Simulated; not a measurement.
# SiCs2Te6, a composed functional: a self-consistent calculation at fixed positions

Program: an electronic-structure code (development build), plane waves with its own PAW datasets. The cell is a known structure type with other elements put in, at an estimated volume. It was generated, and needn't be a real material.

## Input

Lengths are in Å, energies in eV and positions fractional. Keys for the starting density, mixing and convergence are left out.

```yaml
crystal:
  lattice:
    - [0.0, 5.492329, 5.492329]
    - [5.492329, 0.0, 5.492329]
    - [5.492329, 5.492329, 0.0]
  atoms:
    - { symbol: Si, position: [0.0, 0.0, 0.0] }
    - { symbol: Cs, position: [0.25, 0.25, 0.25] }
    - { symbol: Cs, position: [0.75, 0.75, 0.75] }
    - { symbol: Te, position: [0.79, 0.21, 0.21] }
    - { symbol: Te, position: [0.21, 0.79, 0.21] }
    - { symbol: Te, position: [0.21, 0.79, 0.79] }
    - { symbol: Te, position: [0.79, 0.21, 0.79] }
    - { symbol: Te, position: [0.21, 0.21, 0.79] }
    - { symbol: Te, position: [0.79, 0.79, 0.21] }
kpoints:
  mp_grid: { grid: [2, 2, 2], shift: [0, 0, 0] }
magnetization:
  spin_polarized: false
scf:
  occupations: { method: fermi_dirac }
hamiltonian:
  pseudopotentials: { kind: paw }
  xc: { exchange: pbe, correlation: pbe, exx: { coeff: 0.076 } }
basis:
  ecutwfc: 420
```

## Result

The hybrid ran on the mesh above. Its free energy and density were then corrected to a 3×3×3 mesh, by adding the change that a PBE run showed between the two meshes.

- Free energy: -53863.5618 eV per cell, -5984.8402 eV per atom (its zero depends on the PAW datasets)
- Valence electrons: 118
- k-points at the start of the run: 3
- Spin: not polarised

Electrons near each atom are the smooth valence density's integral over a sphere (radii in Å: Si 1.40, Cs 1.40, Te 1.40). The spheres may overlap, only waves up to 11 Å⁻¹ are summed, and the values aren't ionic charges.

| Atom | Electrons |
|---|---|
| Si 1 | 5.07 |
| Cs 2 | 6.71 |
| Cs 3 | 6.71 |
| Te 4 | 14.22 |
| Te 5 | 14.22 |
| Te 6 | 14.22 |
| Te 7 | 14.22 |
| Te 8 | 14.22 |
| Te 9 | 14.22 |

Long-wave Fourier components of the smooth valence density, as its integral over the cell times exp(-iG·r), in electrons:

| h k l | d, Å | Re | Im |
|---|---|---|---|
| 0 0 1 | 6.342 | 23.8 | 0.00 |
| 0 1 0 | 6.342 | 23.8 | 0.00 |
| 1 0 0 | 6.342 | 23.8 | 0.00 |
| 1 1 1 | 6.342 | 23.8 | 0.00 |
| 0 1 1 | 5.492 | 20.4 | 0.00 |
| 1 0 1 | 5.492 | 20.4 | 0.00 |
| 1 1 0 | 5.492 | 20.4 | 0.00 |
| 0 1 -1 | 3.884 | -6.13 | 0.00 |
| 1 0 -1 | 3.884 | -6.13 | 0.00 |
| 1 1 2 | 3.884 | -6.13 | 0.00 |
| 1 2 1 | 3.884 | -6.13 | 0.00 |
| 1 -1 0 | 3.884 | -6.13 | 0.00 |
| 2 1 1 | 3.884 | -6.13 | 0.00 |
| 0 1 2 | 3.312 | -2.37 | 0.00 |

This state isn't known to be the ground state.
